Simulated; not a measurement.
# FeCr3, HSE06: a self-consistent calculation at fixed positions

Program: an electronic-structure code (development build), plane waves with its own PAW datasets. The cell is a known structure type with other elements put in, at an estimated volume. It was generated, and needn't be a real material.

## Input

Lengths are in Å, energies in eV and positions fractional. Keys for the starting density, mixing and convergence are left out.

```yaml
crystal:
  lattice:
    - [3.691919, 0.0, 0.0]
    - [0.0, 3.691919, 0.0]
    - [0.0, 0.0, 3.691919]
  atoms:
    - { symbol: Fe, position: [0.0, 0.0, 0.0], spin: 4.0 }
    - { symbol: Cr, position: [0.0, 0.5, 0.5], spin: 3.0 }
    - { symbol: Cr, position: [0.5, 0.0, 0.5], spin: 3.0 }
    - { symbol: Cr, position: [0.5, 0.5, 0.0], spin: 3.0 }
kpoints:
  mp_grid: { grid: [5, 5, 5], shift: [0, 0, 0] }
magnetization:
  spin_polarized: true
scf:
  occupations: { method: fermi_dirac, width: 0.0261 }
hamiltonian:
  pseudopotentials: { kind: paw }
  xc: hse06
basis:
  ecutwfc: 420
```

## Result

- Free energy: -14607.0723 eV per cell, -3651.7681 eV per atom (its zero depends on the PAW datasets)
- Energy extrapolated to zero smearing: -14607.0704 eV per cell
- Valence electrons: 58
- k-points at the start of the run: 10
- Spin: collinear
- Total spin moment of the cell: about -1.6 μB

Electrons near each atom are the smooth valence density's integral over a sphere (radii in Å: Fe 1.40, Cr 1.40). The spheres may overlap, only waves up to 11 Å⁻¹ are summed, and the values aren't ionic charges. The spin moments are the program's own, from other spheres that don't overlap.

| Atom | Electrons | Spin moment, μB |
|---|---|---|
| Fe 1 | 15.88 | 2.81 |
| Cr 2 | 13.67 | -3.44 |
| Cr 3 | 13.69 | 3.06 |
| Cr 4 | 13.67 | -3.44 |

Long-wave Fourier components of the smooth valence density, as its integral over the cell times exp(-iG·r), in electrons:

| h k l | d, Å | Re | Im |
|---|---|---|---|
| 0 0 1 | 3.692 | 2.01 | 0.00 |
| 0 1 0 | 3.692 | 2.14 | 0.00 |
| 1 0 0 | 3.692 | 2.01 | 0.00 |
| 0 1 1 | 2.611 | 1.95 | 0.00 |
| 0 1 -1 | 2.611 | 1.95 | 0.00 |
| 1 0 1 | 2.611 | 1.87 | 0.00 |
| 1 0 -1 | 2.611 | 1.87 | 0.00 |
| 1 1 0 | 2.611 | 1.95 | 0.00 |
| 1 -1 0 | 2.611 | 1.95 | 0.00 |
| 1 1 1 | 2.131 | 30.0 | 0.00 |
| 1 1 -1 | 2.131 | 30.0 | 0.00 |
| 1 -1 1 | 2.131 | 30.0 | 0.00 |
| 1 -1 -1 | 2.131 | 30.0 | 0.00 |
| 0 0 2 | 1.846 | 25.8 | 0.00 |

This state isn't known to be the ground state.
